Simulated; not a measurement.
# Tb3Mn3SiGa2, a composed functional: a self-consistent calculation at fixed positions

Program: an electronic-structure code (development build), plane waves with its own PAW datasets. The cell is a slab in vacuum. It was generated, and needn't be a real material.

## Input

Lengths are in Å, energies in eV and positions fractional. Keys for the starting density, mixing and convergence are left out.

```yaml
crystal:
  lattice:
    - [8.163512, 0.0, 0.0]
    - [2.450324, 6.276404, 0.0]
    - [0.0, 0.0, 12.476285]
  atoms:
    - { symbol: Tb, position: [0.75464, 0.890196, 0.143572] }
    - { symbol: Tb, position: [0.022772, 0.408268, 0.020177] }
    - { symbol: Tb, position: [0.654596, 0.440119, 0.182876] }
    - { symbol: Mn, position: [0.352361, 0.926872, 0.0913] }
    - { symbol: Mn, position: [0.181844, 0.656283, 0.158518] }
    - { symbol: Mn, position: [0.052707, 0.077358, 0.226161] }
    - { symbol: Si, position: [0.017694, 0.981558, 0.033228] }
    - { symbol: Ga, position: [0.977792, 0.482282, 0.245197] }
    - { symbol: Ga, position: [0.398397, 0.307427, 0.066556] }
kpoints:
  mp_grid: { grid: [3, 3, 1], shift: [0.5, 0.0, 0.0] }
magnetization:
  spin_polarized: false
scf:
  occupations: { method: fermi_dirac }
  lower_state_search: standard
hamiltonian:
  pseudopotentials: { kind: paw }
  xc: { exchange: r2scan, correlation: pbesol }
basis:
  ecutwfc: 500
```

## Result

- Free energy: -49830.8803 eV per cell, -5536.7645 eV per atom (its zero depends on the PAW datasets)
- Energy extrapolated to zero smearing: -49830.5516 eV per cell
- Valence electrons: 132
- k-points at the start of the run: 5
- Spin: not polarised

Electrons near each atom are the smooth valence density's integral over a sphere (radii in Å: Tb 1.40, Mn 1.40, Si 1.40, Ga 1.40). The spheres may overlap, only waves up to 11 Å⁻¹ are summed, and the values aren't ionic charges.

| Atom | Electrons |
|---|---|
| Tb 1 | 16.75 |
| Tb 2 | 16.77 |
| Tb 3 | 16.73 |
| Mn 4 | 13.97 |
| Mn 5 | 14.22 |
| Mn 6 | 14.12 |
| Si 7 | 3.20 |
| Ga 8 | 12.08 |
| Ga 9 | 11.93 |

Long-wave Fourier components of the smooth valence density, as its integral over the cell times exp(-iG·r), in electrons:

| h k l | d, Å | Re | Im |
|---|---|---|---|
| 0 0 1 | 12.476 | 75.1 | -86.7 |
| 1 0 0 | 7.604 | 24.2 | -5.77 |
| 1 0 1 | 6.493 | 8.47 | -25.9 |
| 1 0 -1 | 6.493 | 2.40 | 5.98 |
| 0 1 0 | 6.276 | -12.4 | -5.44 |
| 0 0 2 | 6.238 | -12.7 | -72.4 |
| 1 1 0 | 6.037 | -8.93 | -6.34 |
| 0 1 1 | 5.607 | -2.77 | 2.15 |
| 0 1 -1 | 5.607 | -7.38 | -10.7 |
| 1 1 1 | 5.434 | -16.7 | -2.55 |
| 1 1 -1 | 5.434 | -7.26 | 5.20 |
| 1 0 2 | 4.823 | -14.3 | -10.2 |
| 1 0 -2 | 4.823 | -9.03 | -21.1 |
| 0 1 2 | 4.425 | 10.0 | -10.1 |

This state isn't known to be the ground state.
